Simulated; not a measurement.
# In4La4, PBE: a self-consistent calculation at fixed positions

Program: an electronic-structure code (development build), plane waves with its own PAW datasets. The cell is a known structure type with other elements put in, then strained and with its atoms displaced. It was generated, and needn't be a real material.

## Input

Lengths are in Å, energies in eV and positions fractional. Keys for the starting density, mixing and convergence are left out.

```yaml
crystal:
  lattice:
    - [4.806173, -0.084802, -0.068386]
    - [2.531117, -7.464573, 0.017928]
    - [0.101177, 0.051076, -7.173197]
  atoms:
    - { symbol: In, position: [0.428232, 0.184947, 0.448918] }
    - { symbol: In, position: [0.612601, 0.805649, 0.947806] }
    - { symbol: In, position: [0.615174, 0.809668, 0.53996] }
    - { symbol: In, position: [0.386382, 0.208623, 0.054878] }
    - { symbol: La, position: [0.013432, 0.878671, 0.265842] }
    - { symbol: La, position: [0.960018, 0.101522, 0.762408] }
    - { symbol: La, position: [0.263688, 0.522499, 0.74408] }
    - { symbol: La, position: [0.760943, 0.449762, 0.25055] }
kpoints:
  mp_grid: { grid: [4, 3, 3], shift: [0.0, 0.0, 0.0] }
magnetization:
  spin_polarized: false
scf:
  occupations: { method: methfessel_paxton, width: 0.1003 }
  lower_state_search: "off"
hamiltonian:
  pseudopotentials: { kind: paw }
  xc: pbe
basis:
  ecutwfc: 420
```

## Result

- Free energy: -47394.9238 eV per cell, -5924.3655 eV per atom (its zero depends on the PAW datasets)
- Energy extrapolated to zero smearing: -47394.9223 eV per cell
- Valence electrons: 96
- k-points at the start of the run: 19
- Spin: not polarised

Electrons near each atom are the smooth valence density's integral over a sphere (radii in Å: In 1.40, La 1.40). The spheres may overlap, only waves up to 11 Å⁻¹ are summed, and the values aren't ionic charges.

| Atom | Electrons |
|---|---|
| In 1 | 11.62 |
| In 2 | 11.54 |
| In 3 | 11.64 |
| In 4 | 11.61 |
| La 5 | 8.23 |
| La 6 | 8.19 |
| La 7 | 8.14 |
| La 8 | 8.16 |

Long-wave Fourier components of the smooth valence density, as its integral over the cell times exp(-iG·r), in electrons:

| h k l | d, Å | Re | Im |
|---|---|---|---|
| 0 1 0 | 7.418 | 12.3 | -0.84 |
| 0 0 1 | 7.170 | -0.90 | -0.97 |
| 0 1 -1 | 5.194 | 4.48 | -1.65 |
| 0 1 1 | 5.118 | -7.56 | -1.24 |
| 1 1 0 | 4.617 | -19.1 | 4.49 |
| 1 0 0 | 4.523 | -18.6 | 3.37 |
| 1 1 1 | 3.923 | 0.41 | -0.89 |
| 1 0 1 | 3.881 | 4.10 | -1.82 |
| 1 1 -1 | 3.842 | -0.99 | -2.67 |
| 1 0 -1 | 3.772 | -1.43 | -1.74 |
| 0 2 0 | 3.709 | -16.2 | 2.84 |
| 0 0 2 | 3.585 | 8.04 | 2.29 |
| 1 2 0 | 3.507 | 6.55 | -0.43 |
| 1 -1 0 | 3.386 | 14.0 | 0.30 |

This state isn't known to be the ground state.
